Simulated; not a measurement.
# V4Hf2, r2SCAN: a self-consistent calculation at fixed positions

Program: an electronic-structure code (development build), plane waves with its own PAW datasets. The cell matches entry 1537905 of the Crystallography Open Database, at 0.988 times its volume per atom.

## Input

Lengths are in Å, energies in eV and positions fractional. Keys for the starting density, mixing and convergence are left out.

```yaml
crystal:
  lattice:
    - [0.0, 3.691494, 3.691494]
    - [3.691494, 0.0, 3.691494]
    - [3.691494, 3.691494, 0.0]
  atoms:
    - { symbol: V, position: [0.625, 0.625, 0.625] }
    - { symbol: V, position: [0.125, 0.625, 0.625] }
    - { symbol: V, position: [0.625, 0.625, 0.125] }
    - { symbol: V, position: [0.625, 0.125, 0.625] }
    - { symbol: Hf, position: [0.0, 0.0, 0.0] }
    - { symbol: Hf, position: [0.25, 0.25, 0.25] }
kpoints:
  mp_grid: { grid: [4, 4, 4], shift: [0.0, 0.0, 0.0] }
magnetization:
  spin_polarized: false
scf:
  occupations: { method: fermi_dirac }
  lower_state_search: "off"
hamiltonian:
  pseudopotentials: { kind: paw }
  xc: r2scan
basis:
  ecutwfc: 500
```

## Result

- Free energy: -43134.1940 eV per cell, -7189.0323 eV per atom (its zero depends on the PAW datasets)
- Energy extrapolated to zero smearing: -43133.9578 eV per cell
- Valence electrons: 104
- k-points at the start of the run: 8
- Spin: not polarised

Electrons near each atom are the smooth valence density's integral over a sphere (radii in Å: V 1.40, Hf 1.40). The spheres may overlap, only waves up to 11 Å⁻¹ are summed, and the values aren't ionic charges.

| Atom | Electrons |
|---|---|
| V 1 | 12.39 |
| V 2 | 12.39 |
| V 3 | 12.39 |
| V 4 | 12.39 |
| Hf 5 | 23.97 |
| Hf 6 | 23.97 |

Long-wave Fourier components of the smooth valence density, as its integral over the cell times exp(-iG·r), in electrons:

| h k l | d, Å | Re | Im |
|---|---|---|---|
| 0 0 1 | 4.263 | 6.40 | -6.40 |
| 0 1 0 | 4.263 | 6.40 | -6.40 |
| 1 0 0 | 4.263 | 6.40 | -6.40 |
| 1 1 1 | 4.263 | 6.40 | 6.40 |
| 0 1 -1 | 2.610 | 31.4 | 0.00 |
| 1 0 -1 | 2.610 | 31.4 | 0.00 |
| 1 1 2 | 2.610 | 31.4 | 0.00 |
| 1 2 1 | 2.610 | 31.4 | 0.00 |
| 1 -1 0 | 2.610 | 31.4 | 0.00 |
| 2 1 1 | 2.610 | 31.4 | 0.00 |
| 0 1 2 | 2.226 | 22.6 | 22.6 |
| 0 2 1 | 2.226 | 22.6 | 22.6 |
| 1 0 2 | 2.226 | 22.6 | 22.6 |
| 1 1 -1 | 2.226 | 22.6 | -22.6 |

This state isn't known to be the ground state.
